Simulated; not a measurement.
# Sr2Fe2O4, PBE: a self-consistent calculation at fixed positions

Program: an electronic-structure code (development build), plane waves with its own PAW datasets. The cell is a slab in vacuum. It was generated, and needn't be a real material.

## Input

Lengths are in Å, energies in eV and positions fractional. Keys for the starting density, mixing and convergence are left out.

```yaml
crystal:
  lattice:
    - [5.292508, 0.0, 0.0]
    - [-0.011272, -3.993603, 0.0]
    - [0.0, 0.0, 16.649913]
  atoms:
    - { symbol: Sr, position: [0.657447, 0.491199, 0.035659] }
    - { symbol: Sr, position: [0.998288, 0.51269, 0.19248] }
    - { symbol: Fe, position: [0.092962, 0.970336, 0.0305] }
    - { symbol: Fe, position: [0.533769, 0.037816, 0.200362] }
    - { symbol: O, position: [0.807182, 0.974611, 0.10946] }
    - { symbol: O, position: [0.306651, 0.99602, 0.27761] }
    - { symbol: O, position: [0.147462, 0.533022, 0.052215] }
    - { symbol: O, position: [0.575138, 0.53477, 0.181518] }
kpoints:
  mp_grid: { grid: [4, 5, 1], shift: [0.0, 0.0, 0.0] }
magnetization:
  spin_polarized: false
scf:
  occupations: { method: fermi_dirac }
  lower_state_search: "off"
hamiltonian:
  pseudopotentials: { kind: paw }
  xc: pbe
basis:
  ecutwfc: 420
```

## Result

- Free energy: -18318.0298 eV per cell, -2289.7537 eV per atom (its zero depends on the PAW datasets)
- Energy extrapolated to zero smearing: -18317.7751 eV per cell
- Valence electrons: 76
- k-points at the start of the run: 11
- Spin: not polarised

Electrons near each atom are the smooth valence density's integral over a sphere (radii in Å: Sr 1.40, Fe 1.40, O 0.95). The spheres may overlap, only waves up to 11 Å⁻¹ are summed, and the values aren't ionic charges.

| Atom | Electrons |
|---|---|
| Sr 1 | 8.14 |
| Sr 2 | 8.15 |
| Fe 3 | 15.81 |
| Fe 4 | 16.05 |
| O 5 | 5.64 |
| O 6 | 5.49 |
| O 7 | 5.62 |
| O 8 | 5.63 |

Long-wave Fourier components of the smooth valence density, as its integral over the cell times exp(-iG·r), in electrons:

| h k l | d, Å | Re | Im |
|---|---|---|---|
| 0 0 1 | 16.650 | 44.8 | -46.3 |
| 0 0 2 | 8.325 | -0.41 | -35.9 |
| 0 0 3 | 5.550 | -2.39 | -3.91 |
| 1 0 0 | 5.293 | -0.21 | -0.58 |
| 1 0 1 | 5.044 | 10.8 | 10.1 |
| 1 0 -1 | 5.044 | 7.29 | -8.06 |
| 1 0 2 | 4.466 | 27.9 | -3.62 |
| 1 0 -2 | 4.466 | 13.4 | -3.32 |
| 0 0 4 | 4.162 | 18.0 | -0.66 |
| 0 1 0 | 3.994 | 13.2 | 2.65 |
| 0 1 1 | 3.884 | 4.40 | -6.00 |
| 0 1 -1 | 3.884 | 4.50 | 12.7 |
| 1 0 3 | 3.830 | 17.4 | -28.4 |
| 1 0 -3 | 3.830 | 13.5 | 1.85 |

This state isn't known to be the ground state.
